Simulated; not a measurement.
# CrSe2, HSE06: a self-consistent calculation at fixed positions

Program: an electronic-structure code (development build), plane waves with its own PAW datasets. The cell is a crystal's, with a point defect. It was generated, and needn't be a real material.

## Input

Lengths are in Å, energies in eV and positions fractional. Keys for the starting density, mixing and convergence are left out.

```yaml
crystal:
  lattice:
    - [1.873297, 3.360162, -0.013247]
    - [-1.843844, 3.343156, -0.020487]
    - [0.003369, -2.269917, 6.906046]
  atoms:
    - { symbol: Cr, position: [0.031279, 0.030231, 0.020428], spin: 3.0 }
    - { symbol: Se, position: [0.283408, 0.245439, 0.784805] }
    - { symbol: Se, position: [0.741076, 0.730963, 0.242345] }
kpoints:
  mp_grid: { grid: [3, 3, 2], shift: [0, 0, 0] }
magnetization:
  spin_polarized: true
scf:
  occupations: { method: fermi_dirac }
hamiltonian:
  pseudopotentials: { kind: paw }
  xc: hse06
basis:
  ecutwfc: 420
```

## Result

The hybrid ran on the mesh above. Its free energy and density were then corrected to a 6×6×3 mesh, by adding the change that a PBE run showed between the two meshes.

- Free energy: -14318.7449 eV per cell, -4772.9150 eV per atom (its zero depends on the PAW datasets)
- Valence electrons: 46
- k-points at the start of the run: 10
- Spin: collinear
- Total spin moment of the cell: about 1.9 μB

Electrons near each atom are the smooth valence density's integral over a sphere (radii in Å: Cr 1.40, Se 1.40). The spheres may overlap, only waves up to 11 Å⁻¹ are summed, and the values aren't ionic charges. The spin moments are the program's own, from other spheres that don't overlap.

| Atom | Electrons | Spin moment, μB |
|---|---|---|
| Cr 1 | 12.92 | 3.26 |
| Se 2 | 14.81 | -0.54 |
| Se 3 | 14.88 | -0.49 |

Long-wave Fourier components of the smooth valence density, as its integral over the cell times exp(-iG·r), in electrons:

| h k l | d, Å | Re | Im |
|---|---|---|---|
| 0 0 1 | 6.894 | 16.5 | -1.95 |
| 0 0 2 | 3.447 | -12.5 | 1.27 |
| 1 1 -1 | 3.314 | 10.6 | -2.49 |
| 1 0 0 | 3.223 | 6.51 | -1.67 |
| 0 1 0 | 3.195 | 8.45 | -1.92 |
| 1 1 0 | 3.179 | -13.2 | -3.62 |
| 1 0 -1 | 3.113 | -12.7 | -0.85 |
| 0 1 -1 | 3.098 | -12.3 | -4.12 |
| 1 1 -2 | 2.826 | 29.3 | 2.29 |
| 1 0 1 | 2.758 | 27.7 | -5.99 |
| 0 1 1 | 2.734 | 28.2 | -2.97 |
| 1 1 1 | 2.591 | 1.25 | -3.62 |
| 1 0 -2 | 2.564 | 5.68 | 0.24 |
| 0 1 -2 | 2.560 | 4.13 | -0.51 |

This state isn't known to be the ground state.
